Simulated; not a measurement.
# B2Re3Sm, PBE: a self-consistent calculation at fixed positions

Program: an electronic-structure code (development build), plane waves with its own PAW datasets. The cell is a known structure type with other elements put in, then strained and with its atoms displaced. It was generated, and needn't be a real material.

## Input

Lengths are in Å, energies in eV and positions fractional. Keys for the starting density, mixing and convergence are left out.

```yaml
crystal:
  lattice:
    - [5.583171, 0.000243, 0.000158]
    - [-2.791375, 4.835282, 0.000107]
    - [8.6e-05, 0.000116, 3.02264]
  atoms:
    - { symbol: B, position: [0.329639, 0.64278, 0.00539] }
    - { symbol: B, position: [0.701933, 0.336198, 0.993425] }
    - { symbol: Re, position: [0.496951, 0.002093, 0.496566] }
    - { symbol: Re, position: [0.488381, 0.487882, 0.491571] }
    - { symbol: Re, position: [0.007784, 0.478156, 0.515387] }
    - { symbol: Sm, position: [0.995196, 0.9876, 0.036298] }
kpoints:
  mp_grid: { grid: [4, 4, 6], shift: [0.0, 0.0, 0.5] }
magnetization:
  spin_polarized: false
scf:
  occupations: { method: fermi_dirac }
  lower_state_search: "off"
hamiltonian:
  pseudopotentials: { kind: paw }
  xc: pbe
basis:
  ecutwfc: 420
```

## Result

- Free energy: -41157.0600 eV per cell, -6859.5100 eV per atom (its zero depends on the PAW datasets)
- Energy extrapolated to zero smearing: -41156.7669 eV per cell
- Valence electrons: 67
- k-points at the start of the run: 48
- Spin: not polarised

Electrons near each atom are the smooth valence density's integral over a sphere (radii in Å: B 1.15, Re 1.40, Sm 1.40). The spheres may overlap, only waves up to 11 Å⁻¹ are summed, and the values aren't ionic charges.

| Atom | Electrons |
|---|---|
| B 1 | 3.44 |
| B 2 | 3.39 |
| Re 3 | 13.90 |
| Re 4 | 13.99 |
| Re 5 | 14.16 |
| Sm 6 | 13.91 |

Long-wave Fourier components of the smooth valence density, as its integral over the cell times exp(-iG·r), in electrons:

| h k l | d, Å | Re | Im |
|---|---|---|---|
| 1 0 0 | 4.835 | -1.18 | -1.12 |
| 0 1 0 | 4.835 | -1.92 | -1.88 |
| 1 -1 0 | 4.835 | -1.63 | 1.58 |
| 0 0 1 | 3.023 | -13.4 | -1.79 |
| 1 1 0 | 2.792 | 2.67 | 1.21 |
| 2 -1 0 | 2.792 | 2.92 | 0.78 |
| 1 -2 0 | 2.792 | 2.36 | -3.79 |
| 1 0 1 | 2.563 | 13.0 | 0.80 |
| 0 1 1 | 2.563 | 12.7 | -0.06 |
| 1 -1 1 | 2.563 | 12.4 | -3.69 |
| 1 -1 -1 | 2.563 | 12.7 | 1.37 |
| 0 1 -1 | 2.563 | 12.2 | 4.12 |
| 1 0 -1 | 2.563 | 13.0 | 1.73 |
| 2 0 0 | 2.418 | 23.9 | 1.20 |

This state isn't known to be the ground state.
